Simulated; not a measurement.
# Ba2Zr2Be2F2, a composed functional: a self-consistent calculation at fixed positions

Program: an electronic-structure code (development build), plane waves with its own PAW datasets. The cell is a known structure type with other elements put in, at an estimated volume. It was generated, and needn't be a real material.

## Input

Lengths are in Å, energies in eV and positions fractional. Keys for the starting density, mixing and convergence are left out.

```yaml
crystal:
  lattice:
    - [4.077517, 0.0, 0.0]
    - [0.0, 4.077517, 0.0]
    - [0.0, 0.0, 9.272606]
  atoms:
    - { symbol: Ba, position: [0.25, 0.25, 0.33343] }
    - { symbol: Ba, position: [0.75, 0.75, 0.66657] }
    - { symbol: Zr, position: [0.25, 0.75, 0.0] }
    - { symbol: Zr, position: [0.75, 0.25, 0.0] }
    - { symbol: Be, position: [0.75, 0.75, 0.1444] }
    - { symbol: Be, position: [0.25, 0.25, 0.8556] }
    - { symbol: F, position: [0.25, 0.75, 0.5] }
    - { symbol: F, position: [0.75, 0.25, 0.5] }
kpoints:
  mp_grid: { grid: [3, 3, 1], shift: [0, 0, 0] }
magnetization:
  spin_polarized: false
scf:
  occupations: { method: gaussian, width: 0.2001 }
hamiltonian:
  pseudopotentials: { kind: paw }
  xc: { exchange: pbe, correlation: pbe, exx: { coeff: 0.228 } }
basis:
  ecutwfc: 420
```

## Result

The hybrid ran on the mesh above. Its free energy and density were then corrected to a 5×5×2 mesh, by adding the change that a PBE run showed between the two meshes.

- Free energy: -22081.3300 eV per cell, -2760.1662 eV per atom (its zero depends on the PAW datasets)
- Valence electrons: 62
- k-points at the start of the run: 3
- Spin: not polarised

Electrons near each atom are the smooth valence density's integral over a sphere (radii in Å: Ba 1.40, Zr 1.40, Be 1.31, F 0.96). The spheres may overlap, only waves up to 11 Å⁻¹ are summed, and the values aren't ionic charges.

| Atom | Electrons |
|---|---|
| Ba 1 | 7.43 |
| Ba 2 | 7.43 |
| Zr 3 | 10.36 |
| Zr 4 | 10.36 |
| Be 5 | 2.20 |
| Be 6 | 2.20 |
| F 7 | 6.77 |
| F 8 | 6.77 |

Long-wave Fourier components of the smooth valence density, as its integral over the cell times exp(-iG·r), in electrons:

| h k l | d, Å | Re | Im |
|---|---|---|---|
| 0 0 1 | 9.273 | 1.86 | 0.00 |
| 0 0 2 | 4.636 | 23.4 | 0.00 |
| 0 1 1 | 3.733 | -6.87 | 0.00 |
| 0 1 -1 | 3.733 | 6.87 | 0.00 |
| 1 0 1 | 3.733 | -6.87 | 0.00 |
| 1 0 -1 | 3.733 | 6.87 | 0.00 |
| 0 0 3 | 3.091 | 6.70 | 0.00 |
| 0 1 2 | 3.062 | 7.63 | 0.00 |
| 0 1 -2 | 3.062 | -7.63 | 0.00 |
| 1 0 2 | 3.062 | 7.63 | 0.00 |
| 1 0 -2 | 3.062 | -7.63 | 0.00 |
| 1 1 0 | 2.883 | 14.6 | 0.00 |
| 1 -1 0 | 2.883 | -14.6 | 0.00 |
| 1 1 1 | 2.753 | 2.27 | 0.00 |

This state isn't known to be the ground state.
